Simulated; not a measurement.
# Ba2Zn2Se2O2, PBE: a self-consistent calculation at fixed positions

Program: an electronic-structure code (development build), plane waves with its own PAW datasets. The cell is a known structure type with other elements put in, at an estimated volume. It was generated, and needn't be a real material.

## Input

Lengths are in Å, energies in eV and positions fractional. Keys for the starting density, mixing and convergence are left out.

```yaml
crystal:
  lattice:
    - [3.995803, 0.0, 0.0]
    - [1.997901, -6.482047, 0.0]
    - [0.0, 0.0, -6.169849]
  atoms:
    - { symbol: Ba, position: [0.39205, 0.2159, 0.75] }
    - { symbol: Ba, position: [0.60795, 0.7841, 0.25] }
    - { symbol: Zn, position: [0.09778, 0.80444, 0.75] }
    - { symbol: Zn, position: [0.90222, 0.19556, 0.25] }
    - { symbol: Se, position: [0.69394, 0.61212, 0.75] }
    - { symbol: Se, position: [0.30606, 0.38788, 0.25] }
    - { symbol: O, position: [0.0, 0.0, 0.0] }
    - { symbol: O, position: [0.0, 0.0, 0.5] }
kpoints:
  mp_grid: { grid: [5, 3, 3], shift: [0.5, 0.5, 0.0] }
magnetization:
  spin_polarized: false
scf:
  occupations: { method: fermi_dirac }
  lower_state_search: "off"
hamiltonian:
  pseudopotentials: { kind: paw }
  xc: pbe
basis:
  ecutwfc: 420
```

## Result

- Free energy: -30618.9058 eV per cell, -3827.3632 eV per atom (its zero depends on the PAW datasets)
- Energy extrapolated to zero smearing: -30618.9058 eV per cell
- Valence electrons: 88
- k-points at the start of the run: 16
- Spin: not polarised

Electrons near each atom are the smooth valence density's integral over a sphere (radii in Å: Ba 1.40, Zn 1.40, Se 1.40, O 0.95). The spheres may overlap, only waves up to 11 Å⁻¹ are summed, and the values aren't ionic charges.

| Atom | Electrons |
|---|---|
| Ba 1 | 7.40 |
| Ba 2 | 7.40 |
| Zn 3 | 11.68 |
| Zn 4 | 11.68 |
| Se 5 | 15.22 |
| Se 6 | 15.22 |
| O 7 | 5.64 |
| O 8 | 5.64 |

Long-wave Fourier components of the smooth valence density, as its integral over the cell times exp(-iG·r), in electrons:

| h k l | d, Å | Re | Im |
|---|---|---|---|
| 0 1 0 | 6.482 | -0.29 | 0.00 |
| 0 1 1 | 4.469 | -24.6 | 0.00 |
| 0 1 -1 | 4.469 | 24.6 | 0.00 |
| 1 0 0 | 3.818 | 9.28 | 0.00 |
| 1 1 0 | 3.818 | 9.28 | 0.00 |
| 1 0 1 | 3.247 | -6.60 | 0.00 |
| 1 0 -1 | 3.247 | 6.60 | 0.00 |
| 1 1 1 | 3.247 | 6.60 | 0.00 |
| 1 1 -1 | 3.247 | -6.60 | 0.00 |
| 0 2 0 | 3.241 | -7.48 | 0.00 |
| 0 0 2 | 3.085 | -37.1 | 0.00 |
| 1 2 0 | 2.934 | 26.2 | 0.00 |
| 1 -1 0 | 2.934 | 26.2 | 0.00 |
| 0 2 1 | 2.869 | 13.3 | 0.00 |

This state isn't known to be the ground state.
